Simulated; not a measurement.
# F6CdTi, PBE with spin-orbit coupling: a self-consistent calculation at fixed positions

Program: an electronic-structure code (development build), plane waves with its own PAW datasets. The cell is strained, with displaced atoms. It was generated, and needn't be a real material.

## Input

Lengths are in Å, energies in eV and positions fractional. Keys for the starting density, mixing and convergence are left out.

```yaml
crystal:
  lattice:
    - [5.372147, -0.031647, 0.024125]
    - [-2.713481, 4.634802, -0.176585]
    - [-2.67392, 1.387837, 4.560504]
  atoms:
    - { symbol: F, position: [0.381949, 0.966692, 0.228986] }
    - { symbol: F, position: [0.044724, 0.21744, 0.216475] }
    - { symbol: F, position: [0.777824, 0.570593, 0.211322] }
    - { symbol: F, position: [0.579132, 0.040178, 0.785878] }
    - { symbol: F, position: [0.960292, 0.801305, 0.817257] }
    - { symbol: F, position: [0.196021, 0.315382, 0.841998] }
    - { symbol: Cd, position: [0.980976, 0.002333, 0.985731] }
    - { symbol: Ti, position: [0.463472, 0.484338, 0.478716], spin: 1, spin_axis: [-0.48922, 0.25392, 0.83438] }
kpoints:
  mp_grid: { grid: [4, 4, 4], shift: [0.0, 0.0, 0.0] }
magnetization:
  noncollinear: true
  spin_orbit: true
scf:
  occupations: { method: fermi_dirac }
hamiltonian:
  pseudopotentials: { kind: paw_fr }
  xc: pbe
basis:
  ecutwfc: 420
```

## Result

- Free energy: -15597.3689 eV per cell, -1949.6711 eV per atom (its zero depends on the PAW datasets)
- Energy extrapolated to zero smearing: -15597.2769 eV per cell
- Valence electrons: 74
- k-points at the start of the run: 64
- Spin: spinor wavefunctions
- Total spin moment of the cell: about (-0.5, 0.1, 0.3) μB

Electrons near each atom are the smooth valence density's integral over a sphere (radii in Å: F 0.96, Cd 1.40, Ti 1.40). The spheres may overlap, only waves up to 11 Å⁻¹ are summed, and the values aren't ionic charges. The spin moments are the program's own, under a smooth weight round each atom that overlaps its neighbours', so an atom can show some of a neighbour's spin and they needn't add up to the total.

| Atom | Electrons | Spin moment (x, y, z), μB |
|---|---|---|
| F 1 | 6.70 | 0.04, -0.01, -0.03 |
| F 2 | 6.74 | 0.04, -0.01, -0.02 |
| F 3 | 6.64 | 0.05, -0.01, -0.03 |
| F 4 | 6.70 | 0.03, -0.01, -0.02 |
| F 5 | 6.94 | 0.10, -0.02, -0.05 |
| F 6 | 7.04 | 0.10, -0.02, -0.05 |
| Cd 7 | 21.81 | 0.21, -0.04, -0.11 |
| Ti 8 | 10.11 | -0.83, 0.12, 0.49 |

Long-wave Fourier components of the smooth valence density, as the integral over the cell of the density times exp(-iG·r), in electrons:

| h k l | d, Å | Re | Im |
|---|---|---|---|
| 0 0 1 | 4.618 | 18.5 | -1.19 |
| 0 1 0 | 4.471 | 14.8 | -4.64 |
| 1 -1 -1 | 4.364 | 14.0 | -1.33 |
| 1 0 0 | 4.344 | 12.3 | -1.26 |
| 1 -1 0 | 3.950 | 24.4 | -0.02 |
| 1 0 -1 | 3.895 | 26.0 | 0.39 |
| 0 1 1 | 3.717 | 22.1 | 5.24 |
| 0 1 -1 | 2.870 | 21.2 | -6.14 |
| 1 0 1 | 2.734 | 21.7 | 3.52 |
| 1 -1 -2 | 2.725 | 22.8 | -1.28 |
| 2 -1 -1 | 2.686 | 8.10 | 0.54 |
| 1 -2 -1 | 2.681 | 4.21 | 0.79 |
| 1 1 0 | 2.655 | 3.55 | -1.02 |
| 1 -1 1 | 2.429 | 4.38 | 2.20 |

This state isn't known to be the ground state.
